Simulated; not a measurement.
# Sc2Se2, a composed functional: a self-consistent calculation at fixed positions

Program: an electronic-structure code (development build), plane waves with its own PAW datasets. The cell is a known structure type with other elements put in, at an estimated volume. It was generated, and needn't be a real material.

## Input

Lengths are in Å, energies in eV and positions fractional. Keys for the starting density, mixing and convergence are left out.

```yaml
crystal:
  lattice:
    - [3.952724, 0.0, 0.0]
    - [-1.976362, 3.423163, 0.0]
    - [0.0, 0.0, 6.458417]
  atoms:
    - { symbol: Sc, position: [0.0, 0.0, 0.0] }
    - { symbol: Sc, position: [0.0, 0.0, 0.5] }
    - { symbol: Se, position: [0.33333, 0.66667, 0.25] }
    - { symbol: Se, position: [0.66666, 0.33333, 0.75] }
kpoints:
  mp_grid: { grid: [5, 5, 3], shift: [0.0, 0.0, 0.0] }
magnetization:
  spin_polarized: false
scf:
  occupations: { method: fermi_dirac, width: 0.0208 }
  lower_state_search: "off"
hamiltonian:
  pseudopotentials: { kind: paw }
  xc: { exchange: { rpw86: 0.23, rpbe: 0.77 }, correlation: pbe }
basis:
  ecutwfc: 420
```

## Result

- Free energy: -15256.5118 eV per cell, -3814.1280 eV per atom (its zero depends on the PAW datasets)
- Energy extrapolated to zero smearing: -15256.5112 eV per cell
- Valence electrons: 54
- k-points at the start of the run: 10
- Spin: not polarised

Electrons near each atom are the smooth valence density's integral over a sphere (radii in Å: Sc 1.40, Se 1.40). The spheres may overlap, only waves up to 11 Å⁻¹ are summed, and the values aren't ionic charges.

| Atom | Electrons |
|---|---|
| Sc 1 | 9.55 |
| Sc 2 | 9.55 |
| Se 3 | 15.17 |
| Se 4 | 15.17 |

Long-wave Fourier components of the smooth valence density, as the integral over the cell of the density times exp(-iG·r), in electrons:

| h k l | d, Å | Re | Im |
|---|---|---|---|
| 0 1 0 | 3.423 | 2.30 | 0.00 |
| 1 0 0 | 3.423 | 2.30 | 0.00 |
| 1 -1 0 | 3.423 | 2.30 | 0.00 |
| 0 0 2 | 3.229 | -9.65 | 0.00 |
| 0 1 1 | 3.025 | 19.0 | 0.00 |
| 0 1 -1 | 3.025 | -19.0 | 0.00 |
| 1 0 1 | 3.025 | -19.0 | 0.00 |
| 1 0 -1 | 3.025 | 19.0 | 0.00 |
| 1 -1 1 | 3.025 | 19.0 | 0.00 |
| 1 -1 -1 | 3.025 | -19.0 | 0.00 |
| 0 1 2 | 2.349 | 18.9 | 0.00 |
| 0 1 -2 | 2.349 | 18.9 | 0.00 |
| 1 0 2 | 2.349 | 18.9 | 0.00 |
| 1 0 -2 | 2.349 | 18.9 | 0.00 |

This state isn't known to be the ground state.
